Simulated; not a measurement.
# Cu2P2O8, a composed functional: a self-consistent calculation at fixed positions

Program: an electronic-structure code (development build), plane waves with its own PAW datasets. The cell is a known structure type with other elements put in, at an estimated volume. It was generated, and needn't be a real material.

## Input

Lengths are in Å, energies in eV and positions fractional. Keys for the starting density, mixing and convergence are left out.

```yaml
crystal:
  lattice:
    - [3.38241684, 3.38241684, 0.0]
    - [3.38241684, -3.38241684, 0.0]
    - [0.0, 0.0, -6.66676538]
  atoms:
    - { symbol: Cu, position: [0.183, 0.817, 0.75] }
    - { symbol: Cu, position: [0.817, 0.183, 0.25] }
    - { symbol: P, position: [0.327, 0.327, 0.0] }
    - { symbol: P, position: [0.673, 0.673, 0.5] }
    - { symbol: O, position: [0.635, 0.277, 0.035] }
    - { symbol: O, position: [0.365, 0.723, 0.535] }
    - { symbol: O, position: [0.277, 0.635, 0.965] }
    - { symbol: O, position: [0.723, 0.365, 0.465] }
    - { symbol: O, position: [0.233, 0.163, 0.818] }
    - { symbol: O, position: [0.767, 0.837, 0.318] }
    - { symbol: O, position: [0.163, 0.233, 0.182] }
    - { symbol: O, position: [0.837, 0.767, 0.682] }
kpoints:
  mp_grid: { grid: [4, 4, 3], shift: [0.5, 0.5, 0.5] }
magnetization:
  spin_polarized: false
scf:
  occupations: { method: cold, width: 0.0979 }
  lower_state_search: "off"
hamiltonian:
  pseudopotentials: { kind: paw }
  xc: { exchange: { rpbe: 0.89, pbe: 0.11 }, correlation: lyp }
total_charge: 2
basis:
  ecutwfc: 420
```

## Result

- Free energy: -19339.2175 eV per cell, -1611.6015 eV per atom (its zero depends on the PAW datasets)
- Energy extrapolated to zero smearing: -19339.2131 eV per cell
- Valence electrons: 94
- k-points at the start of the run: 12
- Spin: not polarised

Electrons near each atom are the smooth valence density's integral over a sphere (radii in Å: Cu 1.40, P 1.39, O 0.95). The spheres may overlap, only waves up to 11 Å⁻¹ are summed, and the values aren't ionic charges.

| Atom | Electrons |
|---|---|
| Cu 1 | 20.49 |
| Cu 2 | 20.49 |
| P 3 | 10.10 |
| P 4 | 10.10 |
| O 5 | 5.86 |
| O 6 | 5.86 |
| O 7 | 5.86 |
| O 8 | 5.86 |
| O 9 | 5.87 |
| O 10 | 5.87 |
| O 11 | 5.87 |
| O 12 | 5.87 |

Long-wave Fourier components of the smooth valence density, as its integral over the cell times exp(-iG·r), in electrons:

| h k l | d, Å | Re | Im |
|---|---|---|---|
| 1 0 0 | 4.784 | 8.63 | 0.00 |
| 0 1 0 | 4.784 | 8.63 | 0.00 |
| 0 1 1 | 3.886 | -33.6 | -14.0 |
| 0 1 -1 | 3.886 | 33.6 | -14.0 |
| 1 0 1 | 3.886 | 33.6 | -14.0 |
| 1 0 -1 | 3.886 | -33.6 | -14.0 |
| 1 1 0 | 3.382 | 28.7 | 0.00 |
| 1 -1 0 | 3.382 | -10.9 | 0.00 |
| 0 0 2 | 3.333 | -21.4 | 0.00 |
| 1 1 1 | 3.016 | 0.00 | 7.09 |
| 1 1 -1 | 3.016 | 0.00 | 7.09 |
| 1 -1 1 | 3.016 | 25.1 | 0.00 |
| 1 -1 -1 | 3.016 | -25.1 | 0.00 |
| 0 1 2 | 2.735 | -22.0 | 0.84 |

This state isn't known to be the ground state.
